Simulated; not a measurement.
# Ni3In3La3, a composed functional: a self-consistent calculation at fixed positions

Program: an electronic-structure code (development build), plane waves with its own PAW datasets. The cell is a known structure type with other elements put in, at an estimated volume. It was generated, and needn't be a real material.

## Input

Lengths are in Å, energies in eV and positions fractional. Keys for the starting density, mixing and convergence are left out.

```yaml
crystal:
  lattice:
    - [7.366838, 0.0, 0.0]
    - [-3.683419, 6.379871, 0.0]
    - [0.0, 0.0, 4.113874]
  atoms:
    - { symbol: Ni, position: [0.0, 0.0, 0.5] }
    - { symbol: In, position: [0.245, 0.0, 0.0] }
    - { symbol: In, position: [0.755, 0.755, 0.0] }
    - { symbol: In, position: [0.0, 0.245, 0.0] }
    - { symbol: Ni, position: [0.3333, 0.6667, 0.0] }
    - { symbol: Ni, position: [0.6667, 0.3333, 0.0] }
    - { symbol: La, position: [0.585, 0.0, 0.5] }
    - { symbol: La, position: [0.415, 0.415, 0.5] }
    - { symbol: La, position: [0.0, 0.585, 0.5] }
kpoints:
  mp_grid: { grid: [3, 3, 5], shift: [0.0, 0.0, 0.0] }
magnetization:
  spin_polarized: false
scf:
  occupations: { method: gaussian, width: 0.2312 }
  lower_state_search: "off"
hamiltonian:
  pseudopotentials: { kind: paw }
  xc: { exchange: { slater: 0.25, rpbe: 0.75 }, correlation: pbe }
basis:
  ecutwfc: 420
```

## Result

- Free energy: -52720.2172 eV per cell, -5857.8019 eV per atom (its zero depends on the PAW datasets)
- Energy extrapolated to zero smearing: -52720.1325 eV per cell
- Valence electrons: 126
- k-points at the start of the run: 12
- Spin: not polarised

Electrons near each atom are the smooth valence density's integral over a sphere (radii in Å: Ni 1.38, In 1.40, La 1.40). The spheres may overlap, only waves up to 11 Å⁻¹ are summed, and the values aren't ionic charges.

| Atom | Electrons |
|---|---|
| Ni 1 | 17.60 |
| In 2 | 11.60 |
| In 3 | 11.60 |
| In 4 | 11.60 |
| Ni 5 | 17.55 |
| Ni 6 | 17.55 |
| La 7 | 8.28 |
| La 8 | 8.28 |
| La 9 | 8.28 |

Long-wave Fourier components of the smooth valence density, as its integral over the cell times exp(-iG·r), in electrons:

| h k l | d, Å | Re | Im |
|---|---|---|---|
| 1 0 0 | 6.380 | 5.88 | 0.00 |
| 0 1 0 | 6.380 | 5.88 | 0.00 |
| 1 -1 0 | 6.380 | 5.86 | 0.00 |
| 0 0 1 | 4.114 | 25.5 | 0.00 |
| 1 1 0 | 3.683 | 29.5 | -6.93 |
| 2 -1 0 | 3.683 | 29.5 | 6.93 |
| 1 -2 0 | 3.683 | 29.5 | -6.93 |
| 0 1 1 | 3.457 | -16.5 | 0.00 |
| 0 1 -1 | 3.457 | -16.5 | 0.00 |
| 1 0 1 | 3.457 | -16.5 | 0.00 |
| 1 0 -1 | 3.457 | -16.5 | 0.00 |
| 1 -1 1 | 3.457 | -16.5 | 0.00 |
| 1 -1 -1 | 3.457 | -16.5 | 0.00 |
| 2 0 0 | 3.190 | 0.72 | 0.00 |

This state isn't known to be the ground state.
